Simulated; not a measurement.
# Sb4Hf2, r2SCAN with spin-orbit coupling: a self-consistent calculation at fixed positions

Program: an electronic-structure code (development build), plane waves with its own PAW datasets. The cell is a known structure type with other elements put in, at an estimated volume. It was generated, and needn't be a real material.

## Input

Lengths are in Å, energies in eV and positions fractional. Keys for the starting density, mixing and convergence are left out.

```yaml
crystal:
  lattice:
    - [4.230996, 0.0, 0.0]
    - [0.0, 4.230996, 0.0]
    - [0.0, 0.0, 8.657101]
  atoms:
    - { symbol: Sb, position: [0.0, 0.0, 0.0] }
    - { symbol: Sb, position: [0.5, 0.5, 0.0] }
    - { symbol: Sb, position: [0.5, 0.0, 0.635] }
    - { symbol: Sb, position: [0.0, 0.5, 0.365] }
    - { symbol: Hf, position: [0.5, 0.0, 0.28] }
    - { symbol: Hf, position: [0.0, 0.5, 0.72] }
kpoints:
  mp_grid: { grid: [4, 4, 2], shift: [0.0, 0.0, 0.0] }
magnetization:
  noncollinear: true
  spin_orbit: true
scf:
  occupations: { method: fermi_dirac, width: 0.0184 }
hamiltonian:
  pseudopotentials: { kind: paw_fr }
  xc: r2scan
basis:
  ecutwfc: 500
```

## Result

- Free energy: -57370.3839 eV per cell, -9561.7306 eV per atom (its zero depends on the PAW datasets)
- Energy extrapolated to zero smearing: -57370.3815 eV per cell
- Valence electrons: 112
- k-points at the start of the run: 12
- Spin: spinor wavefunctions, with every site's spin moment under 0.01 μB

Electrons near each atom are the smooth valence density's integral over a sphere (radii in Å: Sb 1.40, Hf 1.40). The spheres may overlap, only waves up to 11 Å⁻¹ are summed, and the values aren't ionic charges.

| Atom | Electrons |
|---|---|
| Sb 1 | 13.17 |
| Sb 2 | 13.17 |
| Sb 3 | 13.19 |
| Sb 4 | 13.19 |
| Hf 5 | 23.72 |
| Hf 6 | 23.72 |

Long-wave Fourier components of the smooth valence density, as its integral over the cell times exp(-iG·r), in electrons:

| h k l | d, Å | Re | Im |
|---|---|---|---|
| 0 0 1 | 8.657 | 0.11 | 0.00 |
| 0 0 2 | 4.329 | -19.0 | 0.00 |
| 0 1 1 | 3.801 | 0.00 | -22.9 |
| 0 1 -1 | 3.801 | 0.00 | 22.9 |
| 1 0 1 | 3.801 | 0.00 | 22.9 |
| 1 0 -1 | 3.801 | 0.00 | -22.9 |
| 0 1 2 | 3.026 | 0.00 | -5.03 |
| 0 1 -2 | 3.026 | 0.00 | 5.03 |
| 1 0 2 | 3.026 | 0.00 | 5.03 |
| 1 0 -2 | 3.026 | 0.00 | -5.03 |
| 1 1 0 | 2.992 | -34.5 | 0.00 |
| 1 -1 0 | 2.992 | -34.5 | 0.00 |
| 0 0 3 | 2.886 | 49.3 | 0.00 |
| 1 1 1 | 2.828 | 34.3 | 0.00 |

This state isn't known to be the ground state.
